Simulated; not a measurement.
# Sm2Cs2Se6Zn2Nb, r2SCAN: a self-consistent calculation at fixed positions

Program: an electronic-structure code (development build), plane waves with its own PAW datasets. The cell is a crystal's, with a point defect. It was generated, and needn't be a real material.

## Input

Lengths are in Å, energies in eV and positions fractional. Keys for the starting density, mixing and convergence are left out.

```yaml
crystal:
  lattice:
    - [4.025748, -0.002754, -0.017655]
    - [2.018046, -7.760812, 0.006519]
    - [0.046741, 0.021631, -11.086938]
  atoms:
    - { symbol: Sm, position: [0.99823, 0.003131, 0.003405] }
    - { symbol: Sm, position: [0.99133, 0.002598, 0.499762] }
    - { symbol: Cs, position: [0.738827, 0.519446, 0.749787] }
    - { symbol: Cs, position: [0.266466, 0.47738, 0.251883] }
    - { symbol: Se, position: [0.382169, 0.240232, 0.935585] }
    - { symbol: Se, position: [0.611318, 0.758526, 0.440928] }
    - { symbol: Se, position: [0.618588, 0.759753, 0.062321] }
    - { symbol: Se, position: [0.385328, 0.239102, 0.564109] }
    - { symbol: Se, position: [0.059182, 0.889647, 0.74971] }
    - { symbol: Se, position: [0.937776, 0.11126, 0.251743] }
    - { symbol: Zn, position: [0.451681, 0.084218, 0.753775] }
    - { symbol: Zn, position: [0.541518, 0.925579, 0.250278] }
    - { symbol: Nb, position: [0.220171, 0.615725, 0.528381] }
kpoints:
  mp_grid: { grid: [5, 3, 2], shift: [0.0, 0.5, 0.0] }
magnetization:
  spin_polarized: false
scf:
  occupations: { method: cold, width: 0.0309 }
hamiltonian:
  pseudopotentials: { kind: paw }
  xc: r2scan
total_charge: 2
basis:
  ecutwfc: 500
```

## Result

- Free energy: -71994.4009 eV per cell, -5538.0308 eV per atom (its zero depends on the PAW datasets)
- Energy extrapolated to zero smearing: -71994.4008 eV per cell
- Valence electrons: 181
- k-points at the start of the run: 16
- Spin: not polarised

Electrons near each atom are the smooth valence density's integral over a sphere (radii in Å: Sm 1.40, Cs 1.40, Se 1.40, Zn 1.40, Nb 1.40). The spheres may overlap, only waves up to 11 Å⁻¹ are summed, and the values aren't ionic charges.

| Atom | Electrons |
|---|---|
| Sm 1 | 13.60 |
| Sm 2 | 13.72 |
| Cs 3 | 6.66 |
| Cs 4 | 6.65 |
| Se 5 | 15.08 |
| Se 6 | 15.37 |
| Se 7 | 15.04 |
| Se 8 | 15.13 |
| Se 9 | 15.07 |
| Se 10 | 15.13 |
| Zn 11 | 11.36 |
| Zn 12 | 11.32 |
| Nb 13 | 11.23 |

Long-wave Fourier components of the smooth valence density, as its integral over the cell times exp(-iG·r), in electrons:

| h k l | d, Å | Re | Im |
|---|---|---|---|
| 0 0 1 | 11.087 | -12.1 | 2.46 |
| 0 1 0 | 7.759 | 51.5 | 6.27 |
| 0 1 -1 | 6.369 | -2.81 | -5.33 |
| 0 1 1 | 6.345 | 19.0 | -9.19 |
| 0 0 2 | 5.543 | 13.6 | -3.64 |
| 0 1 -2 | 4.519 | -11.6 | 4.72 |
| 0 1 2 | 4.502 | -5.26 | 9.29 |
| 1 1 0 | 3.898 | -4.86 | 7.75 |
| 1 0 0 | 3.895 | -10.3 | -8.04 |
| 0 2 0 | 3.880 | -4.56 | -10.0 |
| 0 0 3 | 3.696 | -7.81 | 4.19 |
| 1 0 1 | 3.686 | 18.4 | 7.56 |
| 1 1 1 | 3.686 | -22.8 | -7.08 |
| 1 1 -1 | 3.669 | 12.5 | -6.86 |

This state isn't known to be the ground state.
